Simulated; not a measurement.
# Ag2Na4Sb2, PBE: a self-consistent calculation at fixed positions

Program: an electronic-structure code (development build), plane waves with its own PAW datasets. The cell is a crystal's, with a point defect. It was generated, and needn't be a real material.

## Input

Lengths are in Å, energies in eV and positions fractional. Keys for the starting density, mixing and convergence are left out.

```yaml
crystal:
  lattice:
    - [4.634016, 4.003432, -0.053713]
    - [4.582563, -3.942936, 0.028732]
    - [0.015521, 0.060225, -5.666431]
  atoms:
    - { symbol: Ag, position: [0.715067, 0.938604, 0.757043] }
    - { symbol: Na, position: [0.391709, 0.971451, 0.207641] }
    - { symbol: Na, position: [0.04517, 0.618467, 0.142191] }
    - { symbol: Na, position: [0.02391, 0.317349, 0.787286] }
    - { symbol: Na, position: [0.494674, 0.45274, 0.969539] }
    - { symbol: Ag, position: [0.50348, 0.487678, 0.529596] }
    - { symbol: Sb, position: [0.218131, 0.769919, 0.792312] }
    - { symbol: Sb, position: [0.748481, 0.208648, 0.217111] }
kpoints:
  mp_grid: { grid: [3, 3, 3], shift: [0.0, 0.0, 0.5] }
magnetization:
  spin_polarized: false
scf:
  occupations: { method: gaussian, width: 0.0111 }
  lower_state_search: "off"
hamiltonian:
  pseudopotentials: { kind: paw }
  xc: pbe
basis:
  ecutwfc: 420
```

## Result

- Free energy: -34094.8805 eV per cell, -4261.8601 eV per atom (its zero depends on the PAW datasets)
- Energy extrapolated to zero smearing: -34094.8805 eV per cell
- Valence electrons: 104
- k-points at the start of the run: 14
- Spin: not polarised

Electrons near each atom are the smooth valence density's integral over a sphere (radii in Å: Ag 1.40, Na 1.40, Sb 1.40). The spheres may overlap, only waves up to 11 Å⁻¹ are summed, and the values aren't ionic charges.

| Atom | Electrons |
|---|---|
| Ag 1 | 17.85 |
| Na 2 | 8.34 |
| Na 3 | 8.45 |
| Na 4 | 8.28 |
| Na 5 | 8.76 |
| Ag 6 | 18.09 |
| Sb 7 | 13.26 |
| Sb 8 | 13.20 |

Long-wave Fourier components of the smooth valence density, as the integral over the cell of the density times exp(-iG·r), in electrons:

| h k l | d, Å | Re | Im |
|---|---|---|---|
| 1 0 0 | 6.056 | -16.9 | 8.42 |
| 0 1 0 | 5.979 | -5.25 | 2.62 |
| 0 0 1 | 5.665 | 7.07 | 15.0 |
| 1 1 0 | 4.608 | 24.2 | 14.7 |
| 1 0 1 | 4.178 | 14.4 | -1.40 |
| 0 1 -1 | 4.138 | 21.8 | -0.73 |
| 1 0 -1 | 4.098 | 10.9 | -5.17 |
| 0 1 1 | 4.087 | -7.29 | 4.52 |
| 1 -1 0 | 3.972 | -11.6 | 10.8 |
| 1 1 1 | 3.584 | -12.3 | 3.36 |
| 1 1 -1 | 3.566 | -2.29 | 4.12 |
| 1 -1 1 | 3.285 | -36.2 | 13.7 |
| 1 -1 -1 | 3.221 | 2.62 | -16.4 |
| 2 0 0 | 3.028 | 4.09 | -8.18 |

This state isn't known to be the ground state.
